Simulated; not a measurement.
# S8Gd4Cd2, r2SCAN: a self-consistent calculation at fixed positions

Program: an electronic-structure code (development build), plane waves with its own PAW datasets. The cell is a known structure type with other elements put in, at an estimated volume. It was generated, and needn't be a real material.

## Input

Lengths are in Å, energies in eV and positions fractional. Keys for the starting density, mixing and convergence are left out.

```yaml
crystal:
  lattice:
    - [0.0, 5.633335, 5.633335]
    - [5.633335, 0.0, 5.633335]
    - [5.633335, 5.633335, 0.0]
  atoms:
    - { symbol: S, position: [0.377, 0.377, 0.377] }
    - { symbol: S, position: [0.381, 0.873, 0.873] }
    - { symbol: S, position: [0.377, 0.377, 0.869] }
    - { symbol: S, position: [0.873, 0.381, 0.873] }
    - { symbol: S, position: [0.869, 0.377, 0.377] }
    - { symbol: S, position: [0.873, 0.873, 0.873] }
    - { symbol: S, position: [0.377, 0.869, 0.377] }
    - { symbol: S, position: [0.873, 0.873, 0.381] }
    - { symbol: Gd, position: [0.625, 0.625, 0.625] }
    - { symbol: Gd, position: [0.125, 0.625, 0.625] }
    - { symbol: Gd, position: [0.625, 0.625, 0.125] }
    - { symbol: Gd, position: [0.625, 0.125, 0.625] }
    - { symbol: Cd, position: [0.0, 0.0, 0.0] }
    - { symbol: Cd, position: [0.25, 0.25, 0.25] }
kpoints:
  mp_grid: { grid: [3, 3, 3], shift: [0.0, 0.0, 0.0] }
magnetization:
  spin_polarized: false
scf:
  occupations: { method: fermi_dirac }
  lower_state_search: standard
hamiltonian:
  pseudopotentials: { kind: paw }
  xc: r2scan
basis:
  ecutwfc: 500
```

## Result

- Free energy: -61159.9037 eV per cell, -4368.5646 eV per atom (its zero depends on the PAW datasets)
- Energy extrapolated to zero smearing: -61159.5832 eV per cell
- Valence electrons: 160
- k-points at the start of the run: 14 (the crystal's symmetry wasn't imposed)
- Spin: not polarised

Electrons near each atom are the smooth valence density's integral over a sphere (radii in Å: S 1.32, Gd 1.40, Cd 1.40). The spheres may overlap, only waves up to 11 Å⁻¹ are summed, and the values aren't ionic charges.

| Atom | Electrons |
|---|---|
| S 1 | 5.40 |
| S 2 | 5.40 |
| S 3 | 5.40 |
| S 4 | 5.40 |
| S 5 | 5.40 |
| S 6 | 5.40 |
| S 7 | 5.40 |
| S 8 | 5.40 |
| Gd 9 | 15.75 |
| Gd 10 | 15.75 |
| Gd 11 | 15.75 |
| Gd 12 | 15.75 |
| Cd 13 | 18.79 |
| Cd 14 | 18.79 |

Long-wave Fourier components of the smooth valence density, as its integral over the cell times exp(-iG·r), in electrons:

| h k l | d, Å | Re | Im |
|---|---|---|---|
| 0 0 1 | 6.505 | -4.44 | 4.44 |
| 0 1 0 | 6.505 | -4.44 | 4.44 |
| 1 0 0 | 6.505 | -4.44 | 4.44 |
| 1 1 1 | 6.505 | -4.44 | -4.44 |
| 0 1 -1 | 3.983 | 31.1 | 0.00 |
| 1 0 -1 | 3.983 | 31.1 | 0.00 |
| 1 1 2 | 3.983 | 31.1 | 0.00 |
| 1 2 1 | 3.983 | 31.1 | 0.00 |
| 1 -1 0 | 3.983 | 31.1 | 0.00 |
| 2 1 1 | 3.983 | 31.1 | 0.00 |
| 0 1 2 | 3.397 | 30.6 | 30.6 |
| 0 2 1 | 3.397 | 30.6 | 30.6 |
| 1 0 2 | 3.397 | 30.6 | 30.6 |
| 1 1 -1 | 3.397 | 30.6 | -30.6 |

This state isn't known to be the ground state.
